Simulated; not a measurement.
# CoAlI5, HSE06: a self-consistent calculation at fixed positions

Program: an electronic-structure code (development build), plane waves with its own PAW datasets. The cell is a known structure type with other elements put in, at an estimated volume. It was generated, and needn't be a real material.

## Input

Lengths are in Å, energies in eV and positions fractional. Keys for the starting density, mixing and convergence are left out.

```yaml
crystal:
  lattice:
    - [0.0, 0.0, 5.159019]
    - [5.386776, -4.497863, 2.579509]
    - [5.386776, 4.497863, -2.579509]
  atoms:
    - { symbol: Co, position: [0.0, 0.0, 0.0] }
    - { symbol: Al, position: [0.0, 0.5, 0.5] }
    - { symbol: I, position: [0.0, 0.742, 0.742] }
    - { symbol: I, position: [0.0, 0.258, 0.258] }
    - { symbol: I, position: [0.5, 0.5, 0.5] }
    - { symbol: I, position: [0.709, 0.791, 0.209] }
    - { symbol: I, position: [0.291, 0.209, 0.791] }
kpoints:
  mp_grid: { grid: [2, 2, 2], shift: [0, 0, 0] }
magnetization:
  spin_polarized: false
scf:
  occupations: { method: fermi_dirac, width: 0.0607 }
hamiltonian:
  pseudopotentials: { kind: paw }
  xc: hse06
basis:
  ecutwfc: 420
```

## Result

The hybrid ran on the mesh above. Its free energy and density were then corrected to a 4×3×3 mesh, by adding the change that a PBE run showed between the two meshes.

- Free energy: -43248.5876 eV per cell, -6178.3697 eV per atom (its zero depends on the PAW datasets)
- Valence electrons: 105
- k-points at the start of the run: 5
- Spin: not polarised

Electrons near each atom are the smooth valence density's integral over a sphere (radii in Å: Co 1.39, Al 1.40, I 1.40). The spheres may overlap, only waves up to 11 Å⁻¹ are summed, and the values aren't ionic charges.

| Atom | Electrons |
|---|---|
| Co 1 | 15.78 |
| Al 2 | 2.24 |
| I 3 | 15.17 |
| I 4 | 15.17 |
| I 5 | 15.24 |
| I 6 | 15.10 |
| I 7 | 15.10 |

Long-wave Fourier components of the smooth valence density, as its integral over the cell times exp(-iG·r), in electrons:

| h k l | d, Å | Re | Im |
|---|---|---|---|
| 0 0 1 | 6.905 | 4.73 | 0.00 |
| 0 1 0 | 6.905 | 4.73 | 0.00 |
| 0 1 1 | 5.387 | 30.7 | 0.00 |
| 1 0 -1 | 4.653 | -1.42 | 0.00 |
| 1 1 0 | 4.653 | -1.42 | 0.00 |
| 0 1 -1 | 4.498 | 32.3 | 0.00 |
| 1 0 0 | 4.475 | 22.1 | 0.00 |
| 1 1 -1 | 4.475 | 22.1 | 0.00 |
| 0 0 2 | 3.453 | -16.9 | 0.00 |
| 0 2 0 | 3.453 | -16.9 | 0.00 |
| 1 0 -2 | 3.442 | -25.5 | 0.00 |
| 1 1 1 | 3.442 | -25.5 | 0.00 |
| 1 -1 -1 | 3.442 | -25.5 | 0.00 |
| 1 2 0 | 3.442 | -25.5 | 0.00 |

This state isn't known to be the ground state.
